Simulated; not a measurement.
# Th2Mg4, r2SCAN: a self-consistent calculation at fixed positions

Program: an electronic-structure code (development build), plane waves with its own PAW datasets. The cell is strained, with displaced atoms. It was generated, and needn't be a real material.

## Input

Lengths are in Å, energies in eV and positions fractional. Keys for the starting density, mixing and convergence are left out.

```yaml
crystal:
  lattice:
    - [-0.038903, 4.341116, 4.404049]
    - [4.3772, -0.030181, 4.395327]
    - [4.393145, 4.348339, -0.046126]
  atoms:
    - { symbol: Th, position: [0.001635, 0.019574, 0.971684] }
    - { symbol: Th, position: [0.249283, 0.228034, 0.253619] }
    - { symbol: Mg, position: [0.610793, 0.673174, 0.61306] }
    - { symbol: Mg, position: [0.123953, 0.630908, 0.64401] }
    - { symbol: Mg, position: [0.64, 0.674775, 0.120217] }
    - { symbol: Mg, position: [0.580867, 0.111482, 0.645396] }
kpoints:
  mp_grid: { grid: [4, 4, 4], shift: [0.0, 0.0, 0.0] }
magnetization:
  spin_polarized: false
scf:
  occupations: { method: gaussian, width: 0.0416 }
  lower_state_search: "off"
hamiltonian:
  pseudopotentials: { kind: paw }
  xc: r2scan
basis:
  ecutwfc: 500
```

## Result

- Free energy: -34194.0470 eV per cell, -5699.0078 eV per atom (its zero depends on the PAW datasets)
- Energy extrapolated to zero smearing: -34194.0452 eV per cell
- Valence electrons: 64
- k-points at the start of the run: 36
- Spin: not polarised

Electrons near each atom are the smooth valence density's integral over a sphere (radii in Å: Th 1.40, Mg 1.40). The spheres may overlap, only waves up to 11 Å⁻¹ are summed, and the values aren't ionic charges.

| Atom | Electrons |
|---|---|
| Th 1 | 8.42 |
| Th 2 | 8.42 |
| Mg 3 | 8.94 |
| Mg 4 | 8.91 |
| Mg 5 | 8.93 |
| Mg 6 | 8.95 |

Long-wave Fourier components of the smooth valence density, as its integral over the cell times exp(-iG·r), in electrons:

| h k l | d, Å | Re | Im |
|---|---|---|---|
| 0 0 1 | 5.102 | -3.40 | 6.97 |
| 1 0 0 | 5.091 | -5.75 | 2.46 |
| 0 1 0 | 5.078 | 1.60 | 7.48 |
| 1 1 1 | 5.031 | -5.73 | -2.68 |
| 1 1 0 | 4.422 | -7.75 | -1.58 |
| 0 1 1 | 4.404 | -0.45 | -0.43 |
| 1 0 1 | 4.360 | 3.98 | 1.40 |
| 1 0 -1 | 3.140 | 7.42 | 2.29 |
| 0 1 -1 | 3.118 | 7.68 | -1.70 |
| 1 -1 0 | 3.107 | 7.17 | 2.51 |
| 1 2 1 | 3.101 | 6.92 | -4.38 |
| 2 1 1 | 3.091 | 6.06 | 2.24 |
| 1 1 2 | 3.090 | 7.74 | 2.99 |
| 1 1 -1 | 2.676 | 13.8 | -10.4 |

This state isn't known to be the ground state.
